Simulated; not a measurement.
# Sb2Se3, PBE: a self-consistent calculation at fixed positions

Program: an electronic-structure code (development build), plane waves with its own PAW datasets. The cell is a known structure type with other elements put in, then strained and with its atoms displaced. It was generated, and needn't be a real material.

## Input

Lengths are in Å, energies in eV and positions fractional. Keys for the starting density, mixing and convergence are left out.

```yaml
crystal:
  lattice:
    - [2.085383, 3.531272, 0.016594]
    - [-2.010579, 3.488084, -0.011109]
    - [0.041027, -2.332246, 9.782171]
  atoms:
    - { symbol: Sb, position: [0.387576, 0.413646, 0.196962] }
    - { symbol: Sb, position: [0.597135, 0.649754, 0.818229] }
    - { symbol: Se, position: [0.817691, 0.7704, 0.349242] }
    - { symbol: Se, position: [0.213404, 0.231467, 0.639687] }
    - { symbol: Se, position: [0.99287, 0.988179, 0.990905] }
kpoints:
  mp_grid: { grid: [5, 5, 2], shift: [0.0, 0.5, 0.0] }
magnetization:
  spin_polarized: false
scf:
  occupations: { method: fermi_dirac }
  lower_state_search: "off"
hamiltonian:
  pseudopotentials: { kind: paw }
  xc: pbe
basis:
  ecutwfc: 420
```

## Result

- Free energy: -29377.2546 eV per cell, -5875.4509 eV per atom (its zero depends on the PAW datasets)
- Energy extrapolated to zero smearing: -29377.2521 eV per cell
- Valence electrons: 78
- k-points at the start of the run: 26
- Spin: not polarised

Electrons near each atom are the smooth valence density's integral over a sphere (radii in Å: Sb 1.40, Se 1.40). The spheres may overlap, only waves up to 11 Å⁻¹ are summed, and the values aren't ionic charges.

| Atom | Electrons |
|---|---|
| Sb 1 | 12.88 |
| Sb 2 | 12.85 |
| Se 3 | 14.90 |
| Se 4 | 14.80 |
| Se 5 | 14.97 |

Long-wave Fourier components of the smooth valence density, as its integral over the cell times exp(-iG·r), in electrons:

| h k l | d, Å | Re | Im |
|---|---|---|---|
| 0 0 1 | 9.783 | 6.97 | -0.23 |
| 0 0 2 | 4.892 | -10.2 | 2.61 |
| 1 0 0 | 3.549 | 3.91 | -0.94 |
| 1 1 -1 | 3.484 | 0.05 | 1.77 |
| 0 1 0 | 3.476 | 0.52 | 3.69 |
| 1 0 -1 | 3.459 | -5.05 | 3.30 |
| 0 1 -1 | 3.417 | -1.70 | 0.00 |
| 1 1 0 | 3.414 | -6.09 | 3.10 |
| 0 0 3 | 3.261 | 15.3 | 6.59 |
| 1 0 1 | 3.226 | 7.83 | 0.34 |
| 1 1 -2 | 3.164 | 10.9 | -1.62 |
| 0 1 1 | 3.149 | 11.0 | 5.95 |
| 1 0 -2 | 3.034 | 46.4 | -1.32 |
| 0 1 -2 | 3.024 | 48.8 | -3.77 |

This state isn't known to be the ground state.
